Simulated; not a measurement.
# Ga2SiMn3Ho3, PBEsol: a self-consistent calculation at fixed positions

Program: an electronic-structure code (development build), plane waves with its own PAW datasets. The cell is strained, with displaced atoms. It was generated, and needn't be a real material.

## Input

Lengths are in Å, energies in eV and positions fractional. Keys for the starting density, mixing and convergence are left out.

```yaml
crystal:
  lattice:
    - [3.556236, 6.034605, -0.051465]
    - [-3.571951, 6.043678, 0.041324]
    - [-0.056643, -0.003574, 4.274131]
  atoms:
    - { symbol: Ga, position: [0.323722, 0.359344, 0.969821] }
    - { symbol: Ga, position: [0.674678, 0.667651, 0.009336] }
    - { symbol: Si, position: [0.009885, 0.99816, 0.517844] }
    - { symbol: Mn, position: [0.229395, 0.759705, 0.995418] }
    - { symbol: Mn, position: [0.773816, 0.001895, 0.009212] }
    - { symbol: Mn, position: [0.999838, 0.222095, 0.995895] }
    - { symbol: Ho, position: [0.547077, 0.442872, 0.516136] }
    - { symbol: Ho, position: [0.451336, 0.992089, 0.472279] }
    - { symbol: Ho, position: [0.008099, 0.570893, 0.493503] }
kpoints:
  mp_grid: { grid: [3, 3, 4], shift: [0.0, 0.0, 0.5] }
magnetization:
  spin_polarized: false
scf:
  occupations: { method: fermi_dirac, width: 0.0985 }
hamiltonian:
  pseudopotentials: { kind: paw }
  xc: pbesol
basis:
  ecutwfc: 420
```

## Result

- Free energy: -53330.4750 eV per cell, -5925.6083 eV per atom (its zero depends on the PAW datasets)
- Energy extrapolated to zero smearing: -53329.3494 eV per cell
- Valence electrons: 138
- k-points at the start of the run: 18
- Spin: not polarised

Electrons near each atom are the smooth valence density's integral over a sphere (radii in Å: Ga 1.40, Si 1.40, Mn 1.40, Ho 1.40). The spheres may overlap, only waves up to 11 Å⁻¹ are summed, and the values aren't ionic charges.

| Atom | Electrons |
|---|---|
| Ga 1 | 12.21 |
| Ga 2 | 12.12 |
| Si 3 | 3.20 |
| Mn 4 | 14.28 |
| Mn 5 | 14.22 |
| Mn 6 | 14.19 |
| Ho 7 | 18.98 |
| Ho 8 | 18.94 |
| Ho 9 | 18.97 |

Long-wave Fourier components of the smooth valence density, as its integral over the cell times exp(-iG·r), in electrons:

| h k l | d, Å | Re | Im |
|---|---|---|---|
| 0 1 0 | 6.145 | -9.05 | 3.60 |
| 1 0 0 | 6.131 | -7.10 | -1.39 |
| 1 1 0 | 6.039 | -5.25 | 5.26 |
| 0 0 1 | 4.273 | 7.12 | -0.24 |
| 1 -1 0 | 3.563 | -3.00 | 3.29 |
| 1 0 -1 | 3.545 | 15.6 | 0.75 |
| 0 1 1 | 3.545 | 17.0 | -5.67 |
| 1 2 0 | 3.509 | -6.51 | -8.84 |
| 2 1 0 | 3.501 | -0.87 | -0.07 |
| 1 1 -1 | 3.491 | 18.3 | -5.95 |
| 1 1 1 | 3.485 | 14.3 | 3.06 |
| 0 1 -1 | 3.473 | 11.2 | 3.89 |
| 1 0 1 | 3.468 | 19.3 | 1.27 |
| 0 2 0 | 3.072 | 17.6 | -1.75 |

This state isn't known to be the ground state.
